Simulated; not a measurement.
# SNO3, r2SCAN: a self-consistent calculation at fixed positions

Program: an electronic-structure code (development build), plane waves with its own PAW datasets. The cell is a known structure type with other elements put in, at an estimated volume. It was generated, and needn't be a real material.

## Input

Lengths are in Å, energies in eV and positions fractional. Keys for the starting density, mixing and convergence are left out.

```yaml
crystal:
  lattice:
    - [2.48985, 1.437515, 2.769828]
    - [-2.48985, 1.437515, 2.769828]
    - [0.0, -2.87503, 2.769828]
  atoms:
    - { symbol: S, position: [0.0, 0.0, 0.0] }
    - { symbol: "N", position: [0.405, 0.405, 0.405] }
    - { symbol: O, position: [0.565, 0.172, 0.565] }
    - { symbol: O, position: [0.565, 0.565, 0.172] }
    - { symbol: O, position: [0.172, 0.565, 0.565] }
kpoints:
  mp_grid: { grid: [5, 5, 5], shift: [0.0, 0.0, 0.0] }
magnetization:
  spin_polarized: false
scf:
  occupations: { method: fermi_dirac, width: 0.0302 }
  lower_state_search: "off"
hamiltonian:
  pseudopotentials: { kind: paw }
  xc: r2scan
basis:
  ecutwfc: 500
```

## Result

- Free energy: -2982.9560 eV per cell, -596.5912 eV per atom (its zero depends on the PAW datasets)
- Energy extrapolated to zero smearing: -2982.9463 eV per cell
- Valence electrons: 29
- k-points at the start of the run: 19
- Spin: not polarised

Electrons near each atom are the smooth valence density's integral over a sphere (radii in Å: S 1.32, N 1.02, O 0.95). The spheres may overlap, only waves up to 11 Å⁻¹ are summed, and the values aren't ionic charges.

| Atom | Electrons |
|---|---|
| S 1 | 4.70 |
| N 2 | 7.97 |
| O 3 | 6.20 |
| O 4 | 6.20 |
| O 5 | 6.20 |

Long-wave Fourier components of the smooth valence density, as its integral over the cell times exp(-iG·r), in electrons:

| h k l | d, Å | Re | Im |
|---|---|---|---|
| 0 1 0 | 3.828 | -6.14 | -2.36 |
| 1 0 0 | 3.828 | -6.14 | -2.36 |
| 0 0 1 | 3.828 | -6.14 | -2.36 |
| 1 1 0 | 2.992 | 5.70 | 8.17 |
| 0 1 1 | 2.992 | 5.70 | 8.17 |
| 1 0 1 | 2.992 | 5.70 | 8.17 |
| 1 1 1 | 2.770 | -1.45 | -14.6 |
| 1 -1 0 | 2.490 | 1.90 | 0.00 |
| 0 1 -1 | 2.490 | 1.90 | 0.00 |
| 1 0 -1 | 2.490 | 1.90 | 0.00 |
| 1 1 -1 | 2.087 | 5.50 | -5.93 |
| 1 -1 1 | 2.087 | 5.50 | -5.93 |
| 1 -1 -1 | 2.087 | 5.50 | 5.93 |
| 0 2 0 | 1.914 | 3.65 | -4.85 |

This state isn't known to be the ground state.
